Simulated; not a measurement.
# Ni6C2, a composed functional: a self-consistent calculation at fixed positions

Program: an electronic-structure code (development build), plane waves with its own PAW datasets. The cell is strained, with displaced atoms. It was generated, and needn't be a real material.

## Input

Lengths are in Å, energies in eV and positions fractional. Keys for the starting density, mixing and convergence are left out.

```yaml
crystal:
  lattice:
    - [4.505419, -0.05473, -0.047886]
    - [-2.300107, 4.052041, 0.029101]
    - [-2.313804, 1.374558, 4.280634]
  atoms:
    - { symbol: Ni, position: [0.578062, 0.740418, 0.759215] }
    - { symbol: Ni, position: [0.197205, 0.076284, 0.72972] }
    - { symbol: Ni, position: [0.931791, 0.390301, 0.782268] }
    - { symbol: Ni, position: [0.436128, 0.231841, 0.249905] }
    - { symbol: Ni, position: [0.74825, 0.923734, 0.246467] }
    - { symbol: Ni, position: [0.099105, 0.624463, 0.240523] }
    - { symbol: C, position: [0.946388, 0.965842, 0.972153] }
    - { symbol: C, position: [0.517002, 0.518741, 0.510161] }
kpoints:
  mp_grid: { grid: [5, 5, 4], shift: [0.0, 0.0, 0.0] }
magnetization:
  spin_polarized: false
scf:
  occupations: { method: tetrahedron }
  lower_state_search: "off"
hamiltonian:
  pseudopotentials: { kind: paw }
  xc:
    exchange: { pbe: { weight: 1.0, kappa: 0.778, mu: 0.2542 } }
    correlation: pbesol
basis:
  ecutwfc: 420
```

## Result

- Free energy: -35651.9280 eV per cell, -4456.4910 eV per atom (its zero depends on the PAW datasets)
- Valence electrons: 116
- k-points at the start of the run: 51
- Spin: not polarised

Electrons near each atom are the smooth valence density's integral over a sphere (radii in Å: Ni 1.38, C 1.06). The spheres may overlap, only waves up to 11 Å⁻¹ are summed, and the values aren't ionic charges.

| Atom | Electrons |
|---|---|
| Ni 1 | 18.86 |
| Ni 2 | 18.34 |
| Ni 3 | 18.40 |
| Ni 4 | 17.92 |
| Ni 5 | 18.39 |
| Ni 6 | 18.55 |
| C 7 | 4.83 |
| C 8 | 4.15 |

Long-wave Fourier components of the smooth valence density, as its integral over the cell times exp(-iG·r), in electrons:

| h k l | d, Å | Re | Im |
|---|---|---|---|
| 0 0 1 | 4.254 | 3.31 | 0.25 |
| 0 1 0 | 3.835 | 5.19 | 2.02 |
| 1 -1 -1 | 3.813 | 5.12 | -5.59 |
| 1 0 0 | 3.704 | 3.34 | 0.74 |
| 0 1 1 | 3.407 | 4.44 | -2.18 |
| 1 0 -1 | 3.348 | 5.85 | -3.10 |
| 1 -1 0 | 3.342 | 5.55 | 3.13 |
| 1 -1 -2 | 2.512 | 6.89 | 2.46 |
| 0 1 -1 | 2.497 | -3.16 | 3.26 |
| 1 0 1 | 2.446 | 5.98 | 8.79 |
| 1 -2 -1 | 2.329 | -33.3 | -0.80 |
| 1 1 0 | 2.281 | -21.7 | -0.19 |
| 2 -1 -1 | 2.252 | -37.0 | -0.72 |
| 0 1 2 | 2.158 | -3.12 | -5.66 |

This state isn't known to be the ground state.
